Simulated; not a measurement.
# O8Zn4Sr4, PBE: a self-consistent calculation at fixed positions

Program: an electronic-structure code (development build), plane waves with its own PAW datasets. The cell is disordered. It was generated, and needn't be a real material.

## Input

Lengths are in Å, energies in eV and positions fractional. Keys for the starting density, mixing and convergence are left out.

```yaml
crystal:
  lattice:
    - [6.393602, 0.879243, 1.404834]
    - [-1.897847, 5.726357, -0.124504]
    - [1.469598, -0.442524, 6.371911]
  atoms:
    - { symbol: O, position: [0.358996, 0.78573, 0.869889] }
    - { symbol: O, position: [0.581788, 0.773615, 0.956026] }
    - { symbol: O, position: [0.944919, 0.047302, 0.171025] }
    - { symbol: O, position: [0.398173, 0.380862, 0.315624] }
    - { symbol: Zn, position: [0.297736, 0.204696, 0.92199] }
    - { symbol: Zn, position: [0.164328, 0.611517, 0.605151] }
    - { symbol: Zn, position: [0.463015, 0.456568, 0.627676] }
    - { symbol: Zn, position: [0.996588, 0.738877, 0.99511] }
    - { symbol: O, position: [0.672348, 0.64378, 0.230573] }
    - { symbol: O, position: [0.288793, 0.546691, 0.005617] }
    - { symbol: O, position: [0.714715, 0.695136, 0.674092] }
    - { symbol: O, position: [0.506151, 0.520777, 0.075591] }
    - { symbol: Sr, position: [0.916974, 0.094814, 0.805376] }
    - { symbol: Sr, position: [0.240658, 0.945219, 0.274636] }
    - { symbol: Sr, position: [0.593035, 0.979153, 0.519371] }
    - { symbol: Sr, position: [0.922077, 0.448774, 0.329127] }
kpoints:
  mp_grid: { grid: [3, 3, 3], shift: [0.0, 0.0, 0.0] }
magnetization:
  spin_polarized: false
scf:
  occupations: { method: tetrahedron }
  lower_state_search: "off"
hamiltonian:
  pseudopotentials: { kind: paw }
  xc: pbe
basis:
  ecutwfc: 420
```

## Result

- Free energy: -31974.3599 eV per cell, -1998.3975 eV per atom (its zero depends on the PAW datasets)
- Valence electrons: 136
- k-points at the start of the run: 14
- Spin: not polarised

Electrons near each atom are the smooth valence density's integral over a sphere (radii in Å: O 0.95, Zn 1.40, Sr 1.40). The spheres may overlap, only waves up to 11 Å⁻¹ are summed, and the values aren't ionic charges.

| Atom | Electrons |
|---|---|
| O 1 | 5.56 |
| O 2 | 5.49 |
| O 3 | 5.64 |
| O 4 | 5.47 |
| Zn 5 | 11.42 |
| Zn 6 | 11.36 |
| Zn 7 | 11.47 |
| Zn 8 | 11.55 |
| O 9 | 5.54 |
| O 10 | 5.61 |
| O 11 | 5.54 |
| O 12 | 5.40 |
| Sr 13 | 8.09 |
| Sr 14 | 8.18 |
| Sr 15 | 8.24 |
| Sr 16 | 8.22 |

Long-wave Fourier components of the smooth valence density, as the integral over the cell of the density times exp(-iG·r), in electrons:

| h k l | d, Å | Re | Im |
|---|---|---|---|
| 1 0 0 | 5.957 | -7.98 | -15.5 |
| 0 0 1 | 5.940 | 12.3 | 5.66 |
| 0 1 0 | 5.909 | -15.0 | 18.7 |
| 1 0 1 | 5.421 | 12.1 | -14.7 |
| 1 -1 0 | 4.502 | 19.8 | 3.89 |
| 1 -1 1 | 4.465 | 5.16 | -3.52 |
| 0 1 -1 | 4.388 | 12.1 | 6.86 |
| 0 1 1 | 4.016 | 4.45 | 5.23 |
| 1 1 0 | 3.944 | 4.98 | 9.45 |
| 1 1 1 | 3.647 | -9.65 | -4.46 |
| 1 0 -1 | 3.558 | 0.39 | -1.23 |
| 2 0 1 | 3.227 | 4.27 | 11.3 |
| 1 0 2 | 3.218 | 0.86 | -5.90 |
| 2 -1 1 | 3.090 | -0.43 | -8.81 |

This state isn't known to be the ground state.
